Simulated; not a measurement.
# Tl2S4In2, a composed functional: a self-consistent calculation at fixed positions

Program: an electronic-structure code (development build), plane waves with its own PAW datasets. The cell is a known structure type with other elements put in, at an estimated volume, with no exact symmetry. It was generated, and needn't be a real material.

## Input

Lengths are in Å, energies in eV and positions fractional. Keys for the starting density, mixing and convergence are left out.

```yaml
crystal:
  lattice:
    - [3.81069683, -0.00199701, 0.00078144]
    - [-1.90707804, 3.30170671, 0.00172173]
    - [0.00305867, 0.00954403, 14.90133133]
  atoms:
    - { symbol: Tl, position: [0.325197, 0.675479, 0.506007] }
    - { symbol: S, position: [0.942412, 0.963404, 0.334162] }
    - { symbol: S, position: [0.96327, 0.96226, 0.668288] }
    - { symbol: S, position: [0.300534, 0.653834, 0.167133] }
    - { symbol: S, position: [0.321188, 0.673369, 0.831563] }
    - { symbol: Tl, position: [0.031145, 0.996284, 0.004132] }
    - { symbol: In, position: [0.70748, 0.352206, 0.255525] }
    - { symbol: In, position: [0.681056, 0.374459, 0.739209] }
kpoints:
  mp_grid: { grid: [6, 5, 2], shift: [0.0, 0.5, 0.5] }
magnetization:
  spin_polarized: false
scf:
  occupations: { method: fermi_dirac }
  lower_state_search: "off"
hamiltonian:
  pseudopotentials: { kind: paw }
  xc:
    exchange: { pbe: { weight: 1.0, kappa: 0.617, mu: 0.1722 } }
    correlation: pbe
basis:
  ecutwfc: 420
```

## Result

- Free energy: -37395.6860 eV per cell, -4674.4608 eV per atom (its zero depends on the PAW datasets)
- Energy extrapolated to zero smearing: -37395.6831 eV per cell
- Valence electrons: 76
- k-points at the start of the run: 30
- Spin: not polarised

Electrons near each atom are the smooth valence density's integral over a sphere (radii in Å: Tl 1.40, S 1.32, In 1.40). The spheres may overlap, only waves up to 11 Å⁻¹ are summed, and the values aren't ionic charges.

| Atom | Electrons |
|---|---|
| Tl 1 | 11.14 |
| S 2 | 5.45 |
| S 3 | 5.53 |
| S 4 | 5.39 |
| S 5 | 5.33 |
| Tl 6 | 11.13 |
| In 7 | 11.72 |
| In 8 | 11.74 |

Long-wave Fourier components of the smooth valence density, as the integral over the cell of the density times exp(-iG·r), in electrons:

| h k l | d, Å | Re | Im |
|---|---|---|---|
| 0 0 1 | 14.901 | -1.31 | 0.19 |
| 0 0 2 | 7.451 | -11.0 | -2.14 |
| 0 0 3 | 4.967 | 3.09 | 0.19 |
| 0 0 4 | 3.725 | 26.8 | -0.95 |
| 1 -1 0 | 3.302 | -2.39 | -4.17 |
| 0 1 0 | 3.301 | -3.54 | 1.47 |
| 1 0 0 | 3.299 | 2.08 | 3.01 |
| 1 -1 -1 | 3.224 | 5.96 | -6.52 |
| 0 1 1 | 3.224 | 5.66 | -4.90 |
| 1 -1 1 | 3.223 | 8.44 | -2.89 |
| 0 1 -1 | 3.222 | 8.04 | -3.17 |
| 1 0 1 | 3.221 | 7.88 | -0.96 |
| 1 0 -1 | 3.220 | 6.15 | 2.52 |
| 0 1 2 | 3.019 | 12.5 | 15.3 |

This state isn't known to be the ground state.
